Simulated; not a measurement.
# La3Pt3Mg3, r2SCAN: a self-consistent calculation at fixed positions

Program: an electronic-structure code (development build), plane waves with its own PAW datasets. The cell is a known structure type with other elements put in, then strained and with its atoms displaced. It was generated, and needn't be a real material.

## Input

Lengths are in Å, energies in eV and positions fractional. Keys for the starting density, mixing and convergence are left out.

```yaml
crystal:
  lattice:
    - [3.866618, 6.571825, -0.068289]
    - [-3.598726, 6.417158, 0.036779]
    - [-0.05788, -0.010022, 4.030022]
  atoms:
    - { symbol: La, position: [0.410854, 0.599136, 0.984933] }
    - { symbol: La, position: [0.592323, 0.994046, 0.975058] }
    - { symbol: La, position: [0.004377, 0.43126, 0.985915] }
    - { symbol: Pt, position: [0.966046, 0.02572, 0.015701] }
    - { symbol: Mg, position: [0.737913, 0.243341, 0.442256] }
    - { symbol: Mg, position: [0.240452, 0.00678, 0.481174] }
    - { symbol: Mg, position: [0.99387, 0.773174, 0.491424] }
    - { symbol: Pt, position: [0.331798, 0.341216, 0.521924] }
    - { symbol: Pt, position: [0.639861, 0.684434, 0.503722] }
kpoints:
  mp_grid: { grid: [3, 3, 5], shift: [0.5, 0.0, 0.5] }
magnetization:
  spin_polarized: false
scf:
  occupations: { method: fermi_dirac }
  lower_state_search: "off"
hamiltonian:
  pseudopotentials: { kind: paw }
  xc: r2scan
basis:
  ecutwfc: 500
```

## Result

- Free energy: -62191.3614 eV per cell, -6910.1513 eV per atom (its zero depends on the PAW datasets)
- Energy extrapolated to zero smearing: -62191.2729 eV per cell
- Valence electrons: 117
- k-points at the start of the run: 23
- Spin: not polarised

Electrons near each atom are the smooth valence density's integral over a sphere (radii in Å: La 1.40, Pt 1.40, Mg 1.40). The spheres may overlap, only waves up to 11 Å⁻¹ are summed, and the values aren't ionic charges.

| Atom | Electrons |
|---|---|
| La 1 | 8.32 |
| La 2 | 8.36 |
| La 3 | 8.28 |
| Pt 4 | 17.15 |
| Mg 5 | 9.26 |
| Mg 6 | 9.10 |
| Mg 7 | 9.18 |
| Pt 8 | 17.14 |
| Pt 9 | 17.17 |

Long-wave Fourier components of the smooth valence density, as its integral over the cell times exp(-iG·r), in electrons:

| h k l | d, Å | Re | Im |
|---|---|---|---|
| 1 0 0 | 6.585 | 0.59 | 2.05 |
| 1 1 0 | 6.490 | 4.86 | 2.27 |
| 0 1 0 | 6.355 | 5.36 | -0.12 |
| 0 0 1 | 4.029 | -19.1 | -1.34 |
| 2 1 0 | 3.812 | 22.1 | 11.1 |
| 1 -1 0 | 3.729 | 24.5 | 4.16 |
| 1 2 0 | 3.677 | 26.6 | -6.70 |
| 1 0 -1 | 3.479 | 11.9 | 6.99 |
| 0 1 1 | 3.437 | 9.66 | -5.46 |
| 1 1 -1 | 3.429 | 13.2 | 5.77 |
| 1 1 1 | 3.417 | 10.1 | -5.18 |
| 1 0 1 | 3.396 | 18.0 | 0.72 |
| 0 1 -1 | 3.369 | 12.4 | 1.19 |
| 2 0 0 | 3.293 | 3.71 | 1.69 |

This state isn't known to be the ground state.
